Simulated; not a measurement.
# BiAgRb2Cl6, r2SCAN: a self-consistent calculation at fixed positions

Program: an electronic-structure code (development build), plane waves with its own PAW datasets. The cell is a known structure type with other elements put in, at an estimated volume. It was generated, and needn't be a real material.

## Input

Lengths are in Å, energies in eV and positions fractional. Keys for the starting density, mixing and convergence are left out.

```yaml
crystal:
  lattice:
    - [0.0, 5.432918, 5.432918]
    - [5.432918, 0.0, 5.432918]
    - [5.432918, 5.432918, 0.0]
  atoms:
    - { symbol: Bi, position: [0.0, 0.0, 0.0] }
    - { symbol: Ag, position: [0.5, 0.5, 0.5] }
    - { symbol: Rb, position: [0.75, 0.75, 0.75] }
    - { symbol: Rb, position: [0.25, 0.25, 0.25] }
    - { symbol: Cl, position: [0.7522, 0.7522, 0.2478] }
    - { symbol: Cl, position: [0.2478, 0.2478, 0.7522] }
    - { symbol: Cl, position: [0.2478, 0.7522, 0.7522] }
    - { symbol: Cl, position: [0.7522, 0.2478, 0.2478] }
    - { symbol: Cl, position: [0.7522, 0.2478, 0.7522] }
    - { symbol: Cl, position: [0.2478, 0.7522, 0.2478] }
kpoints:
  mp_grid: { grid: [3, 3, 3], shift: [0.0, 0.0, 0.0] }
magnetization:
  spin_polarized: false
scf:
  occupations: { method: fermi_dirac }
  lower_state_search: "off"
hamiltonian:
  pseudopotentials: { kind: paw }
  xc: r2scan
basis:
  ecutwfc: 500
```

## Result

- Free energy: -33087.3814 eV per cell, -3308.7381 eV per atom (its zero depends on the PAW datasets)
- Energy extrapolated to zero smearing: -33087.3814 eV per cell
- Valence electrons: 94
- k-points at the start of the run: 4
- Spin: not polarised

Electrons near each atom are the smooth valence density's integral over a sphere (radii in Å: Bi 1.40, Ag 1.40, Rb 1.40, Cl 1.28). The spheres may overlap, only waves up to 11 Å⁻¹ are summed, and the values aren't ionic charges.

| Atom | Electrons |
|---|---|
| Bi 1 | 12.56 |
| Ag 2 | 17.85 |
| Rb 3 | 7.42 |
| Rb 4 | 7.42 |
| Cl 5 | 6.22 |
| Cl 6 | 6.22 |
| Cl 7 | 6.22 |
| Cl 8 | 6.22 |
| Cl 9 | 6.22 |
| Cl 10 | 6.22 |

Long-wave Fourier components of the smooth valence density, as its integral over the cell times exp(-iG·r), in electrons:

| h k l | d, Å | Re | Im |
|---|---|---|---|
| 0 0 1 | 6.273 | -4.17 | 0.00 |
| 0 1 0 | 6.273 | -4.17 | 0.00 |
| 1 0 0 | 6.273 | -4.17 | 0.00 |
| 1 1 1 | 6.273 | -4.17 | 0.00 |
| 0 1 1 | 5.433 | 26.3 | 0.00 |
| 1 0 1 | 5.433 | 26.3 | 0.00 |
| 1 1 0 | 5.433 | 26.3 | 0.00 |
| 0 1 -1 | 3.842 | 25.6 | 0.00 |
| 1 0 -1 | 3.842 | 25.6 | 0.00 |
| 1 1 2 | 3.842 | 25.6 | 0.00 |
| 1 2 1 | 3.842 | 25.6 | 0.00 |
| 1 -1 0 | 3.842 | 25.6 | 0.00 |
| 2 1 1 | 3.842 | 25.6 | 0.00 |
| 0 1 2 | 3.276 | -5.04 | 0.00 |

This state isn't known to be the ground state.
